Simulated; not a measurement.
# F6Cr2K2, a composed functional: a self-consistent calculation at fixed positions

Program: an electronic-structure code (development build), plane waves with its own PAW datasets. The cell is a slab in vacuum. It was generated, and needn't be a real material.

## Input

Lengths are in Å, energies in eV and positions fractional. Keys for the starting density, mixing and convergence are left out.

```yaml
crystal:
  lattice:
    - [5.846325, 0.0, 0.0]
    - [-2.689043, 5.298805, 0.0]
    - [0.0, 0.0, 15.891441]
  atoms:
    - { symbol: F, position: [0.614211, 0.450259, 0.242254] }
    - { symbol: F, position: [0.886546, 0.133496, 0.110458] }
    - { symbol: Cr, position: [0.760642, 0.305634, 0.181099] }
    - { symbol: Cr, position: [0.002406, 0.945174, 0.051831] }
    - { symbol: K, position: [0.105301, 0.968321, 0.268922] }
    - { symbol: K, position: [0.436829, 0.646336, 0.102847] }
    - { symbol: F, position: [0.037892, 0.431424, 0.253192] }
    - { symbol: F, position: [0.581215, 0.935588, 0.260362] }
    - { symbol: F, position: [0.441345, 0.164799, 0.113252] }
    - { symbol: F, position: [0.913899, 0.633138, 0.098273] }
kpoints:
  mp_grid: { grid: [4, 4, 1], shift: [0.5, 0.0, 0.0] }
magnetization:
  spin_polarized: false
scf:
  occupations: { method: fermi_dirac }
  lower_state_search: "off"
hamiltonian:
  pseudopotentials: { kind: paw }
  xc: { exchange: rpbe, correlation: vwn5 }
basis:
  ecutwfc: 420
```

## Result

- Free energy: -14863.0336 eV per cell, -1486.3034 eV per atom (its zero depends on the PAW datasets)
- Energy extrapolated to zero smearing: -14862.7803 eV per cell
- Valence electrons: 88
- k-points at the start of the run: 8
- Spin: not polarised

Electrons near each atom are the smooth valence density's integral over a sphere (radii in Å: F 0.96, Cr 1.40, K 1.40). The spheres may overlap, only waves up to 11 Å⁻¹ are summed, and the values aren't ionic charges.

| Atom | Electrons |
|---|---|
| F 1 | 6.75 |
| F 2 | 6.82 |
| Cr 3 | 14.27 |
| Cr 4 | 13.65 |
| K 5 | 7.79 |
| K 6 | 7.82 |
| F 7 | 6.72 |
| F 8 | 6.65 |
| F 9 | 6.72 |
| F 10 | 6.76 |

Long-wave Fourier components of the smooth valence density, as its integral over the cell times exp(-iG·r), in electrons:

| h k l | d, Å | Re | Im |
|---|---|---|---|
| 0 0 1 | 15.891 | 40.6 | -64.7 |
| 0 0 2 | 7.946 | -19.8 | -42.7 |
| 0 1 0 | 5.299 | 7.12 | -7.83 |
| 0 0 3 | 5.297 | -12.5 | -4.43 |
| 1 0 0 | 5.213 | 11.6 | 15.9 |
| 0 1 1 | 5.027 | -3.50 | -1.25 |
| 0 1 -1 | 5.027 | 16.6 | -0.39 |
| 1 -1 0 | 5.022 | -1.87 | -8.53 |
| 1 0 1 | 4.954 | 23.0 | 3.41 |
| 1 0 -1 | 4.954 | -4.28 | 11.3 |
| 1 -1 1 | 4.789 | 0.08 | 3.02 |
| 1 -1 -1 | 4.789 | 10.8 | -13.4 |
| 0 1 2 | 4.408 | 2.50 | 11.5 |
| 0 1 -2 | 4.408 | 16.4 | 12.4 |

This state isn't known to be the ground state.
